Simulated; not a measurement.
# Sc2Pt2, HSE06: a self-consistent calculation at fixed positions

Program: an electronic-structure code (development build), plane waves with its own PAW datasets. The cell is strained, with displaced atoms. It was generated, and needn't be a real material.

## Input

Lengths are in Å, energies in eV and positions fractional. Keys for the starting density, mixing and convergence are left out.

```yaml
crystal:
  lattice:
    - [3.286088, 0.023402, -3.421141]
    - [0.076026, 3.198922, 0.052624]
    - [3.026008, 0.12865, 3.161061]
  atoms:
    - { symbol: Sc, position: [0.010009, 0.477397, 0.522133] }
    - { symbol: Sc, position: [0.512917, 0.511441, 0.016469] }
    - { symbol: Pt, position: [0.999426, 0.994389, 0.001328] }
    - { symbol: Pt, position: [0.508796, 0.003957, 0.496295] }
kpoints:
  mp_grid: { grid: [2, 4, 3], shift: [0, 0, 0] }
magnetization:
  spin_polarized: false
scf:
  occupations: { method: fermi_dirac, width: 0.0168 }
hamiltonian:
  pseudopotentials: { kind: paw }
  xc: hse06
basis:
  ecutwfc: 420
```

## Result

The hybrid ran on the mesh above. Its free energy and density were then corrected to a 4×6×4 mesh, by adding the change that a PBE run showed between the two meshes.

- Free energy: -29327.3244 eV per cell, -7331.8311 eV per atom (its zero depends on the PAW datasets)
- Valence electrons: 58
- k-points at the start of the run: 14
- Spin: not polarised

Electrons near each atom are the smooth valence density's integral over a sphere (radii in Å: Sc 1.40, Pt 1.40). The spheres may overlap, only waves up to 11 Å⁻¹ are summed, and the values aren't ionic charges.

| Atom | Electrons |
|---|---|
| Sc 1 | 9.76 |
| Sc 2 | 9.75 |
| Pt 3 | 17.20 |
| Pt 4 | 17.20 |

Long-wave Fourier components of the smooth valence density, as its integral over the cell times exp(-iG·r), in electrons:

| h k l | d, Å | Re | Im |
|---|---|---|---|
| 1 0 0 | 4.739 | 0.03 | 1.02 |
| 0 0 1 | 4.367 | 0.04 | -0.16 |
| 1 0 -1 | 3.281 | 10.1 | -1.48 |
| 0 1 0 | 3.195 | 9.88 | -0.35 |
| 1 0 1 | 3.146 | 10.0 | 2.14 |
| 1 1 0 | 2.664 | -0.02 | -0.17 |
| 0 1 1 | 2.653 | 0.08 | 1.29 |
| 1 -1 0 | 2.635 | 0.12 | 1.06 |
| 0 1 -1 | 2.510 | -0.20 | 2.12 |
| 2 0 0 | 2.370 | 26.4 | -2.28 |
| 1 -1 -1 | 2.331 | 25.8 | -0.49 |
| 1 1 1 | 2.299 | 25.3 | -1.71 |
| 1 1 -1 | 2.250 | 24.5 | 0.34 |
| 1 -1 1 | 2.188 | 23.4 | -2.36 |

This state isn't known to be the ground state.
